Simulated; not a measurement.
# Sb2Na2Ti2O, r2SCAN +U: a self-consistent calculation at fixed positions

Program: an electronic-structure code (development build), plane waves with its own PAW datasets. The cell is strained, with displaced atoms. It was generated, and needn't be a real material.

## Input

Lengths are in Å, energies in eV and positions fractional. Keys for the starting density, mixing and convergence are left out.

```yaml
crystal:
  lattice:
    - [0.060469, 4.226811, -0.026565]
    - [4.067309, 0.060469, -0.014627]
    - [2.093051, 2.196603, -8.166225]
  atoms:
    - { symbol: Sb, position: [0.128219, 0.105605, 0.740935] }
    - { symbol: Sb, position: [0.862779, 0.918635, 0.225844] }
    - { symbol: Na, position: [0.329732, 0.300612, 0.353769] }
    - { symbol: Na, position: [0.631946, 0.691677, 0.621579] }
    - { symbol: Ti, position: [0.500502, 0.014224, 0.984821] }
    - { symbol: Ti, position: [0.992617, 0.518533, 0.982186] }
    - { symbol: O, position: [0.44447, 0.458974, 0.031801] }
kpoints:
  mp_grid: { grid: [5, 5, 3], shift: [0.0, 0.5, 0.0] }
magnetization:
  spin_polarized: true
scf:
  occupations: { method: fermi_dirac }
hamiltonian:
  pseudopotentials: { kind: paw }
  xc: r2scan
  hubbard:
    projectors: all-electron-ortho-atomic
    sites: [{ species: Ti, l: d, u_eff: 1.83 }]
total_charge: 2
basis:
  ecutwfc: 500
```

## Result

- Free energy: -21572.8838 eV per cell, -3081.8405 eV per atom (its zero depends on the PAW datasets)
- Energy extrapolated to zero smearing: -21572.8426 eV per cell
- Valence electrons: 76
- k-points at the start of the run: 38
- Spin: collinear
- Total spin moment of the cell: about 0.3 μB

Electrons near each atom are the smooth valence density's integral over a sphere (radii in Å: Sb 1.40, Na 1.40, Ti 1.40, O 0.95). The spheres may overlap, only waves up to 11 Å⁻¹ are summed, and the values aren't ionic charges. The spin moments are the program's own, from other spheres that don't overlap.

| Atom | Electrons | Spin moment, μB |
|---|---|---|
| Sb 1 | 13.13 | -0.05 |
| Sb 2 | 13.09 | -0.08 |
| Na 3 | 8.23 | 0.00 |
| Na 4 | 8.24 | 0.00 |
| Ti 5 | 10.84 | 0.12 |
| Ti 6 | 10.77 | 0.31 |
| O 7 | 5.70 | -0.02 |

Long-wave Fourier components of the smooth valence density, as its integral over the cell times exp(-iG·r), in electrons:

| h k l | d, Å | Re | Im |
|---|---|---|---|
| 0 0 1 | 8.145 | 17.5 | 0.38 |
| 1 0 1 | 4.103 | 8.63 | 1.49 |
| 1 0 0 | 4.077 | 1.45 | -1.97 |
| 0 0 2 | 4.072 | -1.25 | -3.20 |
| 0 1 1 | 3.951 | 0.80 | -0.51 |
| 0 1 0 | 3.938 | 8.16 | -2.57 |
| 1 0 2 | 3.355 | -4.38 | 1.51 |
| 1 0 -1 | 3.314 | -3.74 | -0.62 |
| 0 1 2 | 3.265 | -6.02 | 1.08 |
| 0 1 -1 | 3.244 | -0.87 | -0.70 |
| 1 1 1 | 2.973 | 20.3 | 5.36 |
| 1 -1 0 | 2.888 | 19.8 | 1.63 |
| 1 1 2 | 2.806 | -19.5 | -3.80 |
| 1 1 0 | 2.781 | -14.7 | 2.38 |

This state isn't known to be the ground state.
